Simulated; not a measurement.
# TlClO4, r2SCAN: a self-consistent calculation at fixed positions

Program: an electronic-structure code (development build), plane waves with its own PAW datasets. The cell is strained, with displaced atoms. It was generated, and needn't be a real material.

## Input

Lengths are in Å, energies in eV and positions fractional. Keys for the starting density, mixing and convergence are left out.

```yaml
crystal:
  lattice:
    - [-0.005054, 3.89159, 3.815219]
    - [3.97706, -0.062416, 3.872581]
    - [3.932024, 3.903915, -0.017379]
  atoms:
    - { symbol: Tl, position: [0.488219, 0.507325, 0.498545] }
    - { symbol: Cl, position: [0.011659, 0.998371, 0.989609] }
    - { symbol: O, position: [0.129731, 0.11519, 0.123028] }
    - { symbol: O, position: [0.601438, 0.121847, 0.131009] }
    - { symbol: O, position: [0.13098, 0.123117, 0.628717] }
    - { symbol: O, position: [0.122365, 0.610633, 0.128984] }
kpoints:
  mp_grid: { grid: [4, 4, 4], shift: [0.0, 0.5, 0.0] }
magnetization:
  spin_polarized: false
scf:
  occupations: { method: methfessel_paxton, width: 0.0124 }
  lower_state_search: "off"
hamiltonian:
  pseudopotentials: { kind: paw }
  xc: r2scan
basis:
  ecutwfc: 500
```

## Result

- Free energy: -14803.7636 eV per cell, -2467.2939 eV per atom (its zero depends on the PAW datasets)
- Energy extrapolated to zero smearing: -14803.7636 eV per cell
- Valence electrons: 44
- k-points at the start of the run: 32
- Spin: not polarised

Electrons near each atom are the smooth valence density's integral over a sphere (radii in Å: Tl 1.40, Cl 1.28, O 0.95). The spheres may overlap, only waves up to 11 Å⁻¹ are summed, and the values aren't ionic charges.

| Atom | Electrons |
|---|---|
| Tl 1 | 11.07 |
| Cl 2 | 7.25 |
| O 3 | 5.55 |
| O 4 | 5.40 |
| O 5 | 5.58 |
| O 6 | 5.44 |

Long-wave Fourier components of the smooth valence density, as its integral over the cell times exp(-iG·r), in electrons:

| h k l | d, Å | Re | Im |
|---|---|---|---|
| 0 1 0 | 4.581 | 2.65 | -6.96 |
| 0 0 1 | 4.512 | 2.57 | -7.35 |
| 1 0 0 | 4.491 | 1.89 | -9.17 |
| 1 1 1 | 4.484 | 2.18 | 7.50 |
| 0 1 1 | 3.957 | 13.0 | -0.03 |
| 1 0 1 | 3.928 | 12.5 | 0.65 |
| 1 1 0 | 3.852 | 11.4 | -0.03 |
| 1 -1 0 | 2.805 | 8.95 | -0.26 |
| 0 1 -1 | 2.777 | 8.83 | -0.69 |
| 1 2 1 | 2.774 | 8.86 | -0.72 |
| 1 1 2 | 2.770 | 8.79 | 1.15 |
| 1 0 -1 | 2.746 | 8.73 | -0.65 |
| 2 1 1 | 2.724 | 8.68 | -0.64 |
| 0 2 1 | 2.398 | -7.59 | -5.35 |

This state isn't known to be the ground state.
